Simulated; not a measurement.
# LuBaS2, PBE: a self-consistent calculation at fixed positions

Program: an electronic-structure code (development build), plane waves with its own PAW datasets. The cell is a known structure type with other elements put in, then strained and with its atoms displaced. It was generated, and needn't be a real material.

## Input

Lengths are in Å, energies in eV and positions fractional. Keys for the starting density, mixing and convergence are left out.

```yaml
crystal:
  lattice:
    - [3.964029, 0.165437, 0.019056]
    - [-1.838742, 3.378391, 0.056259]
    - [-1.899077, 1.211223, 7.274496]
  atoms:
    - { symbol: Lu, position: [0.5068, 0.493688, 0.504432] }
    - { symbol: Ba, position: [0.006822, 0.014366, 0.993061] }
    - { symbol: S, position: [0.2474, 0.771832, 0.705776] }
    - { symbol: S, position: [0.752902, 0.224184, 0.299059] }
kpoints:
  mp_grid: { grid: [5, 5, 3], shift: [0.0, 0.5, 0.0] }
magnetization:
  spin_polarized: false
scf:
  occupations: { method: fermi_dirac }
  lower_state_search: "off"
hamiltonian:
  pseudopotentials: { kind: paw }
  xc: pbe
basis:
  ecutwfc: 420
```

## Result

- Free energy: -22493.8040 eV per cell, -5623.4510 eV per atom (its zero depends on the PAW datasets)
- Energy extrapolated to zero smearing: -22493.7768 eV per cell
- Valence electrons: 47
- k-points at the start of the run: 38
- Spin: not polarised

Electrons near each atom are the smooth valence density's integral over a sphere (radii in Å: Lu 1.40, Ba 1.40, S 1.32). The spheres may overlap, only waves up to 11 Å⁻¹ are summed, and the values aren't ionic charges.

| Atom | Electrons |
|---|---|
| Lu 1 | 22.88 |
| Ba 2 | 7.45 |
| S 3 | 5.45 |
| S 4 | 5.42 |

Long-wave Fourier components of the smooth valence density, as its integral over the cell times exp(-iG·r), in electrons:

| h k l | d, Å | Re | Im |
|---|---|---|---|
| 0 0 1 | 7.258 | -18.0 | 1.04 |
| 0 0 2 | 3.629 | 17.6 | -0.46 |
| 1 0 0 | 3.528 | -14.1 | 0.61 |
| 0 1 0 | 3.388 | -13.2 | -1.10 |
| 1 0 -1 | 3.358 | 16.2 | -0.72 |
| 0 1 1 | 3.325 | 16.0 | 0.04 |
| 1 -1 -1 | 3.282 | -13.2 | 1.00 |
| 1 -1 0 | 3.160 | 15.6 | -1.21 |
| 1 0 1 | 3.015 | 25.9 | -1.30 |
| 0 1 -1 | 2.866 | 24.2 | 0.84 |
| 1 -1 -2 | 2.846 | 24.1 | -0.48 |
| 0 1 2 | 2.755 | -11.5 | 0.21 |
| 1 0 -2 | 2.722 | -11.0 | -0.49 |
| 1 -1 1 | 2.622 | -11.3 | 1.92 |

This state isn't known to be the ground state.
